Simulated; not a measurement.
# CSi, r2SCAN: a self-consistent calculation at fixed positions

Program: an electronic-structure code (development build), plane waves with its own PAW datasets. The cell is a known structure type with other elements put in, then strained and with its atoms displaced. It was generated, and needn't be a real material.

## Input

Lengths are in Å, energies in eV and positions fractional. Keys for the starting density, mixing and convergence are left out.

```yaml
crystal:
  lattice:
    - [-0.020166, 2.161717, 2.196722]
    - [2.162728, -0.038609, 2.215165]
    - [2.114358, 2.131791, 0.00976]
  atoms:
    - { symbol: C, position: [0.994483, 0.972244, 0.027641] }
    - { symbol: Si, position: [0.519572, 0.507712, 0.478063] }
kpoints:
  mp_grid: { grid: [7, 7, 7], shift: [0.5, 0.5, 0.5] }
magnetization:
  spin_polarized: false
scf:
  occupations: { method: fermi_dirac }
  lower_state_search: "off"
hamiltonian:
  pseudopotentials: { kind: paw }
  xc: r2scan
basis:
  ecutwfc: 500
```

## Result

- Free energy: -889.1277 eV per cell, -444.5638 eV per atom (its zero depends on the PAW datasets)
- Energy extrapolated to zero smearing: -889.1196 eV per cell
- Valence electrons: 8
- k-points at the start of the run: 172
- Spin: not polarised

Electrons near each atom are the smooth valence density's integral over a sphere (radii in Å: C 1.06, Si 1.40). The spheres may overlap, only waves up to 11 Å⁻¹ are summed, and the values aren't ionic charges.

| Atom | Electrons |
|---|---|
| C 1 | 3.88 |
| Si 2 | 3.64 |

Long-wave Fourier components of the smooth valence density, as its integral over the cell times exp(-iG·r), in electrons:

| h k l | d, Å | Re | Im |
|---|---|---|---|
| 0 1 0 | 2.548 | 1.45 | 0.41 |
| 1 0 0 | 2.520 | 1.47 | 0.15 |
| 1 1 1 | 2.488 | 1.45 | 0.09 |
| 0 0 1 | 2.473 | 1.42 | -0.43 |
| 1 1 0 | 2.201 | 1.65 | 0.27 |
| 1 0 1 | 2.165 | 1.58 | -0.19 |
| 0 1 1 | 2.148 | 1.55 | 0.01 |
| 1 -1 0 | 1.550 | 0.25 | -0.05 |
| 1 2 1 | 1.547 | 0.24 | 0.10 |
| 0 1 -1 | 1.546 | 0.25 | 0.18 |
| 2 1 1 | 1.541 | 0.25 | 0.05 |
| 1 0 -1 | 1.527 | 0.23 | 0.13 |
| 1 1 2 | 1.501 | 0.19 | -0.07 |
| 1 2 0 | 1.332 | 0.31 | 0.04 |

This state isn't known to be the ground state.
